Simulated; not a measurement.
# CH4, a composed functional: a self-consistent calculation at fixed positions

Program: an electronic-structure code (development build), plane waves with its own PAW datasets. The system is an isolated atom, molecule or cluster in a periodic box.

## Input

Lengths are in Å, energies in eV and positions fractional. Keys for the starting density, mixing and convergence are left out.

```yaml
crystal:
  lattice:
    - [11.071371, 0.0, 0.0]
    - [0.0, 11.120268, 0.0]
    - [0.0, 0.0, 11.095844]
  atoms:
    - { symbol: C, position: [0.50638923, 0.512291449, 0.475033936] }
    - { symbol: H, position: [0.427538241, 0.542283985, 0.426595233] }
    - { symbol: H, position: [0.529705973, 0.425658296, 0.442512318] }
    - { symbol: H, position: [0.485462746, 0.50214293, 0.573404767] }
    - { symbol: H, position: [0.572461759, 0.574341704, 0.471867929] }
kpoints:
  mp_grid: { grid: [1, 1, 1], shift: [0, 0, 0] }
magnetization:
  spin_polarized: false
scf:
  occupations: { method: fixed }
hamiltonian:
  pseudopotentials: { kind: paw }
  xc: { exchange: pbesol, correlation: pbesol, exx: { coeff: 0.107 } }
basis:
  ecutwfc: 420
```

## Result

- Free energy: -311.0049 eV per cell, -62.2010 eV per atom (its zero depends on the PAW datasets)
- Valence electrons: 8
- k-points at the start of the run: 1
- Spin: not polarised

Electrons near each atom are the smooth valence density's integral over a sphere (radii in Å: C 1.06, H 0.66). The spheres may overlap, only waves up to 11 Å⁻¹ are summed, and the values aren't ionic charges.

| Atom | Electrons |
|---|---|
| C 1 | 4.71 |
| H 2 | 0.88 |
| H 3 | 0.90 |
| H 4 | 0.83 |
| H 5 | 0.98 |

Long-wave Fourier components of the smooth valence density, as its integral over the cell times exp(-iG·r), in electrons:

| h k l | d, Å | Re | Im |
|---|---|---|---|
| 0 1 0 | 11.120 | -7.48 | 0.56 |
| 0 0 1 | 11.096 | -7.40 | -1.11 |
| 1 0 0 | 11.071 | -7.50 | 0.24 |
| 0 1 1 | 7.855 | 7.00 | 0.48 |
| 0 1 -1 | 7.855 | 6.85 | -1.54 |
| 1 1 0 | 7.846 | 7.02 | -0.69 |
| 1 -1 0 | 7.846 | 7.03 | 0.29 |
| 1 0 1 | 7.837 | 6.97 | 0.75 |
| 1 0 -1 | 7.837 | 6.93 | -1.28 |
| 1 1 1 | 6.406 | -6.56 | -0.28 |
| 1 1 -1 | 6.406 | -6.42 | 1.64 |
| 1 -1 1 | 6.406 | -6.48 | -1.14 |
| 1 -1 -1 | 6.406 | -6.57 | 0.64 |
| 0 2 0 | 5.560 | 6.12 | -0.99 |

This state isn't known to be the ground state.
